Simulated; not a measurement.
# Cd6Tb2, PBE: a self-consistent calculation at fixed positions

Program: an electronic-structure code (development build), plane waves with its own PAW datasets. The cell matches entry 1524114 of the Crystallography Open Database, at 0.969 times its volume per atom.

## Input

Lengths are in Å, energies in eV and positions fractional. Keys for the starting density, mixing and convergence are left out.

```yaml
crystal:
  lattice:
    - [3.44556018, 5.42837788, 0.0]
    - [3.44556018, -5.42837788, 0.0]
    - [0.0, 0.0, -4.80092271]
  atoms:
    - { symbol: Cd, position: [0.3079, 0.1179, 0.75], spin: 0.0 }
    - { symbol: Cd, position: [0.6921, 0.8821, 0.25], spin: 0.0 }
    - { symbol: Cd, position: [0.1179, 0.3079, 0.25], spin: 0.0 }
    - { symbol: Cd, position: [0.8821, 0.6921, 0.75], spin: 0.0 }
    - { symbol: Cd, position: [0.8249, 0.1751, 0.75], spin: 0.0 }
    - { symbol: Cd, position: [0.1751, 0.8249, 0.25], spin: 0.0 }
    - { symbol: Tb, position: [0.3679, 0.6321, 0.75], spin: 6.0 }
    - { symbol: Tb, position: [0.6321, 0.3679, 0.25], spin: -6.0 }
kpoints:
  mp_grid: { grid: [3, 3, 4], shift: [0.0, 0.0, 0.0] }
magnetization:
  spin_polarized: true
scf:
  occupations: { method: fermi_dirac, width: 0.0252 }
hamiltonian:
  pseudopotentials: { kind: paw }
  xc: pbe
basis:
  ecutwfc: 420
```

## Result

- Free energy: -69416.1072 eV per cell, -8677.0134 eV per atom (its zero depends on the PAW datasets)
- Energy extrapolated to zero smearing: -69416.0950 eV per cell
- Valence electrons: 158
- k-points at the start of the run: 12
- Spin: collinear
- Total spin moment of the cell: about 0.0 μB

Electrons near each atom are the smooth valence density's integral over a sphere (radii in Å: Cd 1.40, Tb 1.40). The spheres may overlap, only waves up to 11 Å⁻¹ are summed, and the values aren't ionic charges. The spin moments are the program's own, from other spheres that don't overlap.

| Atom | Electrons | Spin moment, μB |
|---|---|---|
| Cd 1 | 18.85 | 0.00 |
| Cd 2 | 18.85 | 0.00 |
| Cd 3 | 18.85 | 0.00 |
| Cd 4 | 18.85 | 0.00 |
| Cd 5 | 18.82 | 0.00 |
| Cd 6 | 18.82 | 0.00 |
| Tb 7 | 16.76 | 5.88 |
| Tb 8 | 16.76 | -5.88 |

Long-wave Fourier components of the smooth valence density, as its integral over the cell times exp(-iG·r), in electrons:

| h k l | d, Å | Re | Im |
|---|---|---|---|
| 0 1 0 | 5.818 | 7.80 | 0.00 |
| 1 0 0 | 5.818 | 7.80 | 0.00 |
| 1 -1 0 | 5.428 | 2.35 | 0.00 |
| 0 1 1 | 3.703 | -0.35 | 0.00 |
| 0 1 -1 | 3.703 | 0.35 | 0.00 |
| 1 0 1 | 3.703 | 0.35 | 0.00 |
| 1 0 -1 | 3.703 | -0.35 | 0.00 |
| 1 -1 1 | 3.596 | 5.63 | 0.00 |
| 1 -1 -1 | 3.596 | -5.63 | 0.00 |
| 1 1 0 | 3.446 | 2.30 | 0.00 |
| 1 -2 0 | 3.204 | -11.5 | 0.00 |
| 2 -1 0 | 3.204 | -11.5 | 0.00 |
| 0 2 0 | 2.909 | -34.9 | 0.00 |
| 2 0 0 | 2.909 | -34.9 | 0.00 |

This state isn't known to be the ground state. An open f shell has many self-consistent states, and a run often ends in a higher one.
